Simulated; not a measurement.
# CrN, PBE +U: a self-consistent calculation at fixed positions

Program: an electronic-structure code (development build), plane waves with its own PAW datasets. The cell is a known structure type with other elements put in, at an estimated volume. It was generated, and needn't be a real material.

## Input

Lengths are in Å, energies in eV and positions fractional. Keys for the starting density, mixing and convergence are left out.

```yaml
crystal:
  lattice:
    - [0.0, 2.12590819, 2.12590819]
    - [2.12590819, 0.0, 2.12590819]
    - [2.12590819, 2.12590819, 0.0]
  atoms:
    - { symbol: Cr, position: [0.0, 0.0, 0.0], spin: 3.0 }
    - { symbol: "N", position: [0.5, 0.5, 0.5] }
kpoints:
  mp_grid: { grid: [7, 7, 7], shift: [0.0, 0.0, 0.0] }
magnetization:
  spin_polarized: true
scf:
  occupations: { method: fermi_dirac, width: 0.0836 }
hamiltonian:
  pseudopotentials: { kind: paw }
  xc: pbe
  hubbard:
    projectors: all-electron-ortho-atomic
    sites: [{ species: Cr, l: d, u_eff: 6.27 }]
basis:
  ecutwfc: 420
```

## Result

- Free energy: -3758.7611 eV per cell, -1879.3805 eV per atom (its zero depends on the PAW datasets)
- Energy extrapolated to zero smearing: -3758.7577 eV per cell
- Valence electrons: 19
- k-points at the start of the run: 20
- Spin: collinear
- Total spin moment of the cell: about 3.0 μB

Electrons near each atom are the smooth valence density's integral over a sphere (radii in Å: Cr 1.40, N 1.02). The spheres may overlap, only waves up to 11 Å⁻¹ are summed, and the values aren't ionic charges. The spin moments are the program's own, from other spheres that don't overlap.

| Atom | Electrons | Spin moment, μB |
|---|---|---|
| Cr 1 | 13.67 | 2.78 |
| N 2 | 4.99 | -0.29 |

Eigenvalues of the Hubbard occupation matrices (spin up; spin down):

- Cr 1 3d: 0.45 0.45 0.99 0.99 0.99; 0.06 0.06 0.06 0.21 0.21

Long-wave Fourier components of the smooth valence density, as its integral over the cell times exp(-iG·r), in electrons:

| h k l | d, Å | Re | Im |
|---|---|---|---|
| 0 0 1 | 2.455 | 5.21 | 0.00 |
| 0 1 0 | 2.455 | 5.21 | 0.00 |
| 1 0 0 | 2.455 | 5.21 | 0.00 |
| 1 1 1 | 2.455 | 5.21 | 0.00 |
| 0 1 1 | 2.126 | 9.38 | 0.00 |
| 1 0 1 | 2.126 | 9.38 | 0.00 |
| 1 1 0 | 2.126 | 9.38 | 0.00 |
| 0 1 -1 | 1.503 | 5.56 | 0.00 |
| 1 0 -1 | 1.503 | 5.56 | 0.00 |
| 1 1 2 | 1.503 | 5.56 | 0.00 |
| 1 2 1 | 1.503 | 5.56 | 0.00 |
| 1 -1 0 | 1.503 | 5.56 | 0.00 |
| 2 1 1 | 1.503 | 5.56 | 0.00 |
| 0 1 2 | 1.282 | 2.73 | 0.00 |

This state isn't known to be the ground state.
